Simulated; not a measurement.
# As2Nb2O8, r2SCAN: a self-consistent calculation at fixed positions

Program: an electronic-structure code (development build), plane waves with its own PAW datasets. The cell is a known structure type with other elements put in, at an estimated volume. It was generated, and needn't be a real material.

## Input

Lengths are in Å, energies in eV and positions fractional. Keys for the starting density, mixing and convergence are left out.

```yaml
crystal:
  lattice:
    - [3.68845519, 0.0, 0.0]
    - [1.84422809, -7.07813606, 0.0]
    - [0.0, 0.0, -5.29584377]
  atoms:
    - { symbol: As, position: [0.3183, 0.3634, 0.75] }
    - { symbol: As, position: [0.6817, 0.6366, 0.25] }
    - { symbol: Nb, position: [0.0819, 0.8362, 0.75] }
    - { symbol: Nb, position: [0.9181, 0.1638, 0.25] }
    - { symbol: O, position: [0.0, 0.0, 0.0] }
    - { symbol: O, position: [0.0, 0.0, 0.5] }
    - { symbol: O, position: [0.6105, 0.779, 0.75] }
    - { symbol: O, position: [0.3895, 0.221, 0.25] }
    - { symbol: O, position: [0.1763, 0.6474, 0.513] }
    - { symbol: O, position: [0.8237, 0.3526, 0.013] }
    - { symbol: O, position: [0.8237, 0.3526, 0.487] }
    - { symbol: O, position: [0.1763, 0.6474, 0.987] }
kpoints:
  mp_grid: { grid: [5, 3, 4], shift: [0.0, 0.0, 0.5] }
magnetization:
  spin_polarized: false
scf:
  occupations: { method: fermi_dirac }
  lower_state_search: "off"
hamiltonian:
  pseudopotentials: { kind: paw }
  xc: r2scan
basis:
  ecutwfc: 500
```

## Result

- Free energy: -23399.7578 eV per cell, -1949.9798 eV per atom (its zero depends on the PAW datasets)
- Energy extrapolated to zero smearing: -23399.7569 eV per cell
- Valence electrons: 104
- k-points at the start of the run: 16
- Spin: not polarised

Electrons near each atom are the smooth valence density's integral over a sphere (radii in Å: As 1.40, Nb 1.40, O 0.95). The spheres may overlap, only waves up to 11 Å⁻¹ are summed, and the values aren't ionic charges.

| Atom | Electrons |
|---|---|
| As 1 | 13.37 |
| As 2 | 13.37 |
| Nb 3 | 13.80 |
| Nb 4 | 13.80 |
| O 5 | 6.09 |
| O 6 | 6.09 |
| O 7 | 5.91 |
| O 8 | 5.91 |
| O 9 | 5.77 |
| O 10 | 5.77 |
| O 11 | 5.77 |
| O 12 | 5.77 |

Long-wave Fourier components of the smooth valence density, as its integral over the cell times exp(-iG·r), in electrons:

| h k l | d, Å | Re | Im |
|---|---|---|---|
| 0 1 0 | 7.078 | -6.43 | 0.00 |
| 0 1 1 | 4.240 | -9.34 | 0.00 |
| 0 1 -1 | 4.240 | 9.34 | 0.00 |
| 1 0 0 | 3.569 | 15.7 | 0.00 |
| 1 1 0 | 3.569 | 15.7 | 0.00 |
| 0 2 0 | 3.539 | -15.3 | 0.00 |
| 1 0 1 | 2.960 | 19.6 | 0.00 |
| 1 0 -1 | 2.960 | -19.6 | 0.00 |
| 1 1 1 | 2.960 | -19.6 | 0.00 |
| 1 1 -1 | 2.960 | 19.6 | 0.00 |
| 0 2 1 | 2.942 | -32.6 | 0.00 |
| 0 2 -1 | 2.942 | 32.6 | 0.00 |
| 1 2 0 | 2.906 | 14.8 | 0.00 |
| 1 -1 0 | 2.906 | 14.8 | 0.00 |

This state isn't known to be the ground state.
